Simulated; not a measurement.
# BeSb, RPBE: a self-consistent calculation at fixed positions

Program: an electronic-structure code (development build), plane waves with its own PAW datasets. The cell is a crystal's, with a point defect. It was generated, and needn't be a real material.

## Input

Lengths are in Å, energies in eV and positions fractional. Keys for the starting density, mixing and convergence are left out.

```yaml
crystal:
  lattice:
    - [-0.015805, 2.880755, 2.808163]
    - [2.931757, -0.044013, 2.836371]
    - [2.901189, 2.878396, -0.013446]
  atoms:
    - { symbol: Be, position: [0.259775, 0.230287, 0.268503] }
    - { symbol: Sb, position: [0.967428, 0.009721, 0.01391] }
kpoints:
  mp_grid: { grid: [5, 5, 5], shift: [0.5, 0.5, 0.0] }
magnetization:
  spin_polarized: false
scf:
  occupations: { method: methfessel_paxton, width: 0.0331 }
  lower_state_search: "off"
hamiltonian:
  pseudopotentials: { kind: paw }
  xc: rpbe
basis:
  ecutwfc: 420
```

## Result

- Free energy: -6586.1499 eV per cell, -3293.0749 eV per atom (its zero depends on the PAW datasets)
- Energy extrapolated to zero smearing: -6586.1498 eV per cell
- Valence electrons: 17
- k-points at the start of the run: 63
- Spin: not polarised

Electrons near each atom are the smooth valence density's integral over a sphere (radii in Å: Be 1.31, Sb 1.40). The spheres may overlap, only waves up to 11 Å⁻¹ are summed, and the values aren't ionic charges.

| Atom | Electrons |
|---|---|
| Be 1 | 1.81 |
| Sb 2 | 13.13 |

Long-wave Fourier components of the smooth valence density, as its integral over the cell times exp(-iG·r), in electrons:

| h k l | d, Å | Re | Im |
|---|---|---|---|
| 0 1 0 | 3.370 | 9.80 | -1.33 |
| 1 0 0 | 3.325 | 9.29 | 1.26 |
| 0 0 1 | 3.323 | 9.45 | -1.53 |
| 1 1 1 | 3.302 | 9.56 | 1.23 |
| 0 1 1 | 2.924 | 8.08 | -1.30 |
| 1 0 1 | 2.901 | 8.08 | 1.11 |
| 1 1 0 | 2.829 | 7.92 | 1.18 |
| 1 -1 0 | 2.076 | 5.91 | 1.57 |
| 1 1 2 | 2.043 | 6.05 | -0.20 |
| 0 1 -1 | 2.040 | 6.09 | 0.19 |
| 1 2 1 | 2.038 | 6.12 | -0.01 |
| 1 0 -1 | 2.028 | 5.64 | 1.69 |
| 2 1 1 | 2.011 | 5.66 | 1.50 |
| 0 2 1 | 1.769 | 4.86 | -1.11 |

This state isn't known to be the ground state.
